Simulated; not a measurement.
# RuNaS2, r2SCAN with spin-orbit coupling: a self-consistent calculation at fixed positions

Program: an electronic-structure code (development build), plane waves with its own PAW datasets. The cell is a known structure type with other elements put in, at an estimated volume. It was generated, and needn't be a real material.

## Input

Lengths are in Å, energies in eV and positions fractional. Keys for the starting density, mixing and convergence are left out.

```yaml
crystal:
  lattice:
    - [1.753924, 3.037885, 0.0]
    - [-1.753924, 3.037885, 0.0]
    - [0.0, -2.025253, 6.389098]
  atoms:
    - { symbol: Ru, position: [0.5, 0.5, 0.5], spin: 2, spin_axis: [0.0, -0.30217, 0.95325] }
    - { symbol: Na, position: [0.0, 0.0, 0.0] }
    - { symbol: S, position: [0.235, 0.235, 0.705] }
    - { symbol: S, position: [0.765, 0.765, 0.295] }
kpoints:
  mp_grid: { grid: [6, 6, 3], shift: [0.0, 0.0, 0.0] }
magnetization:
  noncollinear: true
  spin_orbit: true
scf:
  occupations: { method: fermi_dirac, width: 0.0262 }
hamiltonian:
  pseudopotentials: { kind: paw_fr }
  xc: r2scan
basis:
  ecutwfc: 500
```

## Result

- Free energy: -9186.7688 eV per cell, -2296.6922 eV per atom (its zero depends on the PAW datasets)
- Energy extrapolated to zero smearing: -9186.7667 eV per cell
- Valence electrons: 37
- k-points at the start of the run: 34
- Spin: spinor wavefunctions
- Total spin moment of the cell: about (0.0, -0.3, 0.9) μB

Electrons near each atom are the smooth valence density's integral over a sphere (radii in Å: Ru 1.40, Na 1.40, S 1.32). The spheres may overlap, only waves up to 11 Å⁻¹ are summed, and the values aren't ionic charges. The spin moments are the program's own, under a smooth weight round each atom that overlaps its neighbours', so an atom can show some of a neighbour's spin and they needn't add up to the total.

| Atom | Electrons | Spin moment (x, y, z), μB |
|---|---|---|
| Ru 1 | 15.25 | 0.00, -0.21, 0.67 |
| Na 2 | 8.37 | 0.00, 0.00, 0.01 |
| S 3 | 5.53 | 0.00, -0.02, 0.07 |
| S 4 | 5.53 | 0.00, -0.02, 0.07 |

Long-wave Fourier components of the smooth valence density, as its integral over the cell times exp(-iG·r), in electrons:

| h k l | d, Å | Re | Im |
|---|---|---|---|
| 0 0 1 | 6.389 | -8.74 | 0.00 |
| 0 0 2 | 3.195 | 12.0 | 0.00 |
| 1 0 0 | 3.000 | -2.51 | 0.00 |
| 0 1 0 | 3.000 | -2.51 | 0.00 |
| 1 1 -1 | 3.000 | -2.51 | 0.00 |
| 1 1 0 | 2.896 | 11.0 | 0.00 |
| 1 0 -1 | 2.896 | 11.0 | 0.00 |
| 0 1 -1 | 2.896 | 11.0 | 0.00 |
| 1 0 1 | 2.566 | 17.9 | 0.00 |
| 0 1 1 | 2.566 | 17.9 | 0.00 |
| 1 1 -2 | 2.566 | 17.9 | 0.00 |
| 1 1 1 | 2.381 | -0.15 | 0.00 |
| 1 0 -2 | 2.381 | -0.15 | 0.00 |
| 0 1 -2 | 2.381 | -0.15 | 0.00 |

This state isn't known to be the ground state.
